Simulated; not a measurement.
# Mo6Pt2Te6, a composed functional +U: a self-consistent calculation at fixed positions

Program: an electronic-structure code (development build), plane waves with its own PAW datasets. The cell is a known structure type with other elements put in, at an estimated volume. It was generated, and needn't be a real material.

## Input

Lengths are in Å, energies in eV and positions fractional. Keys for the starting density, mixing and convergence are left out.

```yaml
crystal:
  lattice:
    - [9.14617784, 0.0, 0.0]
    - [-4.57308942, 7.92082526, 0.0]
    - [0.0, 0.0, 4.44600525]
  atoms:
    - { symbol: Mo, position: [0.176, 0.138, 0.25] }
    - { symbol: Mo, position: [0.038, 0.176, 0.75] }
    - { symbol: Mo, position: [0.862, 0.038, 0.25] }
    - { symbol: Mo, position: [0.824, 0.862, 0.75] }
    - { symbol: Mo, position: [0.962, 0.824, 0.25] }
    - { symbol: Mo, position: [0.138, 0.962, 0.75] }
    - { symbol: Pt, position: [0.6667, 0.3333, 0.25] }
    - { symbol: Pt, position: [0.3334, 0.6667, 0.75] }
    - { symbol: Te, position: [0.068, 0.369, 0.25] }
    - { symbol: Te, position: [0.699, 0.068, 0.75] }
    - { symbol: Te, position: [0.631, 0.699, 0.25] }
    - { symbol: Te, position: [0.932, 0.631, 0.75] }
    - { symbol: Te, position: [0.301, 0.932, 0.25] }
    - { symbol: Te, position: [0.369, 0.301, 0.75] }
kpoints:
  mp_grid: { grid: [3, 3, 4], shift: [0.0, 0.0, 0.0] }
magnetization:
  spin_polarized: false
scf:
  occupations: { method: fermi_dirac }
  lower_state_search: "off"
hamiltonian:
  pseudopotentials: { kind: paw }
  xc: { exchange: rpbe, correlation: none }
  hubbard:
    projectors: all-electron-ortho-atomic
    sites: [{ species: Mo, l: d, u_eff: 0.64 }]
basis:
  ecutwfc: 420
```

## Result

- Free energy: -95692.9350 eV per cell, -6835.2096 eV per atom (its zero depends on the PAW datasets)
- Energy extrapolated to zero smearing: -95692.8123 eV per cell
- Valence electrons: 216
- k-points at the start of the run: 15
- Spin: not polarised

Electrons near each atom are the smooth valence density's integral over a sphere (radii in Å: Mo 1.40, Pt 1.40, Te 1.40). The spheres may overlap, only waves up to 11 Å⁻¹ are summed, and the values aren't ionic charges.

| Atom | Electrons |
|---|---|
| Mo 1 | 13.25 |
| Mo 2 | 13.25 |
| Mo 3 | 13.25 |
| Mo 4 | 13.25 |
| Mo 5 | 13.25 |
| Mo 6 | 13.25 |
| Pt 7 | 16.59 |
| Pt 8 | 16.59 |
| Te 9 | 14.28 |
| Te 10 | 14.28 |
| Te 11 | 14.28 |
| Te 12 | 14.28 |
| Te 13 | 14.28 |
| Te 14 | 14.28 |

Eigenvalues of the Hubbard occupation matrices (for one spin):

- Mo 1 4d: 0.46 0.47 0.56 0.62 0.62
- Mo 2 4d: 0.46 0.47 0.56 0.62 0.62
- Mo 3 4d: 0.46 0.47 0.56 0.62 0.62
- Mo 4 4d: 0.46 0.47 0.56 0.62 0.62
- Mo 5 4d: 0.46 0.47 0.56 0.62 0.62
- Mo 6 4d: 0.46 0.47 0.56 0.62 0.62

Long-wave Fourier components of the smooth valence density, as its integral over the cell times exp(-iG·r), in electrons:

| h k l | d, Å | Re | Im |
|---|---|---|---|
| 0 1 0 | 7.921 | 33.4 | 0.00 |
| 1 -1 0 | 7.921 | 33.4 | 0.01 |
| 1 0 0 | 7.921 | 33.4 | 0.01 |
| 1 -2 0 | 4.573 | 10.6 | -0.01 |
| 1 1 0 | 4.573 | 10.6 | -0.01 |
| 2 -1 0 | 4.573 | 10.6 | -0.02 |
| 0 2 0 | 3.960 | -15.6 | 0.00 |
| 2 -2 0 | 3.960 | -15.6 | 0.01 |
| 2 0 0 | 3.960 | -15.6 | 0.01 |
| 0 1 1 | 3.877 | -10.6 | 0.00 |
| 0 1 -1 | 3.877 | 10.6 | 0.00 |
| 1 -1 1 | 3.877 | -10.6 | 0.01 |
| 1 -1 -1 | 3.877 | 10.6 | -0.01 |
| 1 0 1 | 3.877 | 10.6 | -0.01 |

This state isn't known to be the ground state.
